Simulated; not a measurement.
# Bi2Cd2Nb2S4, r2SCAN with spin-orbit coupling: a self-consistent calculation at fixed positions

Program: an electronic-structure code (development build), plane waves with its own PAW datasets. The cell is a known structure type with other elements put in, at an estimated volume. It was generated, and needn't be a real material.

## Input

Lengths are in Å, energies in eV and positions fractional. Keys for the starting density, mixing and convergence are left out.

```yaml
crystal:
  lattice:
    - [0.0, 3.899935, 0.0]
    - [6.30726, -1.949967, 0.0]
    - [0.173971, 0.0, -9.314672]
  atoms:
    - { symbol: Bi, position: [0.28313, 0.56626, 0.30409] }
    - { symbol: Bi, position: [0.71687, 0.43374, 0.69591] }
    - { symbol: Cd, position: [0.0, 0.0, 0.5] }
    - { symbol: Cd, position: [0.0, 0.0, 0.0] }
    - { symbol: Nb, position: [0.63792, 0.27584, 0.0724] }
    - { symbol: Nb, position: [0.36208, 0.72416, 0.9276] }
    - { symbol: S, position: [0.9196, 0.8392, 0.2559] }
    - { symbol: S, position: [0.0804, 0.1608, 0.7441] }
    - { symbol: S, position: [0.3567, 0.7134, 0.5534] }
    - { symbol: S, position: [0.6433, 0.2866, 0.4466] }
kpoints:
  mp_grid: { grid: [5, 3, 2], shift: [0.0, 0.5, 0.0] }
magnetization:
  noncollinear: true
  spin_orbit: true
scf:
  occupations: { method: methfessel_paxton, width: 0.0991 }
hamiltonian:
  pseudopotentials: { kind: paw_fr }
  xc: r2scan
basis:
  ecutwfc: 500
```

## Result

- Free energy: -54006.7090 eV per cell, -5400.6709 eV per atom (its zero depends on the PAW datasets)
- Energy extrapolated to zero smearing: -54006.7076 eV per cell
- Valence electrons: 120
- k-points at the start of the run: 16
- Spin: spinor wavefunctions, with every site's spin moment under 0.01 μB

Electrons near each atom are the smooth valence density's integral over a sphere (radii in Å: Bi 1.40, Cd 1.40, Nb 1.40, S 1.32). The spheres may overlap, only waves up to 11 Å⁻¹ are summed, and the values aren't ionic charges.

| Atom | Electrons |
|---|---|
| Bi 1 | 12.86 |
| Bi 2 | 12.86 |
| Cd 3 | 18.77 |
| Cd 4 | 19.19 |
| Nb 5 | 10.97 |
| Nb 6 | 10.97 |
| S 7 | 5.39 |
| S 8 | 5.39 |
| S 9 | 5.39 |
| S 10 | 5.39 |

Long-wave Fourier components of the smooth valence density, as its integral over the cell times exp(-iG·r), in electrons:

| h k l | d, Å | Re | Im |
|---|---|---|---|
| 0 0 1 | 9.315 | 1.56 | 0.00 |
| 0 1 0 | 6.306 | 12.5 | 0.00 |
| 0 1 1 | 5.268 | 11.1 | 0.00 |
| 0 1 -1 | 5.177 | 1.09 | 0.00 |
| 0 0 2 | 4.657 | 26.4 | 0.00 |
| 0 1 2 | 3.780 | 23.8 | 0.00 |
| 1 0 0 | 3.726 | 17.8 | 0.00 |
| 1 -1 0 | 3.726 | 17.8 | 0.00 |
| 0 1 -2 | 3.713 | 51.2 | 0.00 |
| 1 0 1 | 3.466 | -10.8 | 0.00 |
| 1 -1 -1 | 3.466 | -10.8 | 0.00 |
| 1 0 -1 | 3.453 | 2.75 | 0.00 |
| 1 -1 1 | 3.453 | 2.74 | 0.00 |
| 0 2 0 | 3.153 | 18.2 | 0.00 |

A later search on this cell and these settings reached a lower state, so the state above isn't the ground state.
